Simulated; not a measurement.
# K2VF6, r2SCAN: a self-consistent calculation at fixed positions

Program: an electronic-structure code (development build), plane waves with its own PAW datasets. The cell is a known structure type with other elements put in, at an estimated volume. It was generated, and needn't be a real material.

## Input

Lengths are in Å, energies in eV and positions fractional. Keys for the starting density, mixing and convergence are left out.

```yaml
crystal:
  lattice:
    - [2.78449, 4.822876, 0.0]
    - [-2.78449, 4.822876, 0.0]
    - [0.0, 0.0, 4.607787]
  atoms:
    - { symbol: K, position: [0.3333, 0.3334, 0.7] }
    - { symbol: K, position: [0.6667, 0.6666, 0.3] }
    - { symbol: V, position: [0.0, 0.0, 0.0] }
    - { symbol: F, position: [0.148, 0.704, 0.22] }
    - { symbol: F, position: [0.148, 0.148, 0.22] }
    - { symbol: F, position: [0.704, 0.148, 0.22] }
    - { symbol: F, position: [0.852, 0.296, 0.78] }
    - { symbol: F, position: [0.296, 0.852, 0.78] }
    - { symbol: F, position: [0.852, 0.852, 0.78] }
kpoints:
  mp_grid: { grid: [4, 4, 4], shift: [0.0, 0.0, 0.0] }
magnetization:
  spin_polarized: false
scf:
  occupations: { method: fermi_dirac }
  lower_state_search: "off"
hamiltonian:
  pseudopotentials: { kind: paw }
  xc: r2scan
basis:
  ecutwfc: 500
```

## Result

- Free energy: -10870.9878 eV per cell, -1207.8875 eV per atom (its zero depends on the PAW datasets)
- Energy extrapolated to zero smearing: -10870.8587 eV per cell
- Valence electrons: 73
- k-points at the start of the run: 24
- Spin: not polarised

Electrons near each atom are the smooth valence density's integral over a sphere (radii in Å: K 1.40, V 1.40, F 0.96). The spheres may overlap, only waves up to 11 Å⁻¹ are summed, and the values aren't ionic charges.

| Atom | Electrons |
|---|---|
| K 1 | 7.82 |
| K 2 | 7.82 |
| V 3 | 15.57 |
| F 4 | 6.81 |
| F 5 | 6.81 |
| F 6 | 6.81 |
| F 7 | 6.81 |
| F 8 | 6.81 |
| F 9 | 6.81 |

Long-wave Fourier components of the smooth valence density, as its integral over the cell times exp(-iG·r), in electrons:

| h k l | d, Å | Re | Im |
|---|---|---|---|
| 0 1 0 | 4.823 | 15.3 | 0.00 |
| 1 1 0 | 4.823 | 15.3 | 0.00 |
| 1 0 0 | 4.823 | 15.3 | 0.00 |
| 0 0 1 | 4.608 | 13.2 | 0.00 |
| 0 1 1 | 3.332 | 14.0 | 0.00 |
| 0 1 -1 | 3.332 | 10.6 | 0.00 |
| 1 0 1 | 3.332 | 14.0 | 0.00 |
| 1 0 -1 | 3.332 | 10.6 | 0.00 |
| 1 1 1 | 3.332 | 10.6 | 0.00 |
| 1 1 -1 | 3.332 | 14.0 | 0.00 |
| 1 2 0 | 2.784 | 7.81 | 0.00 |
| 1 -1 0 | 2.784 | 7.81 | 0.00 |
| 2 1 0 | 2.784 | 7.81 | 0.00 |
| 0 2 0 | 2.411 | -10.6 | 0.00 |

This state isn't known to be the ground state.
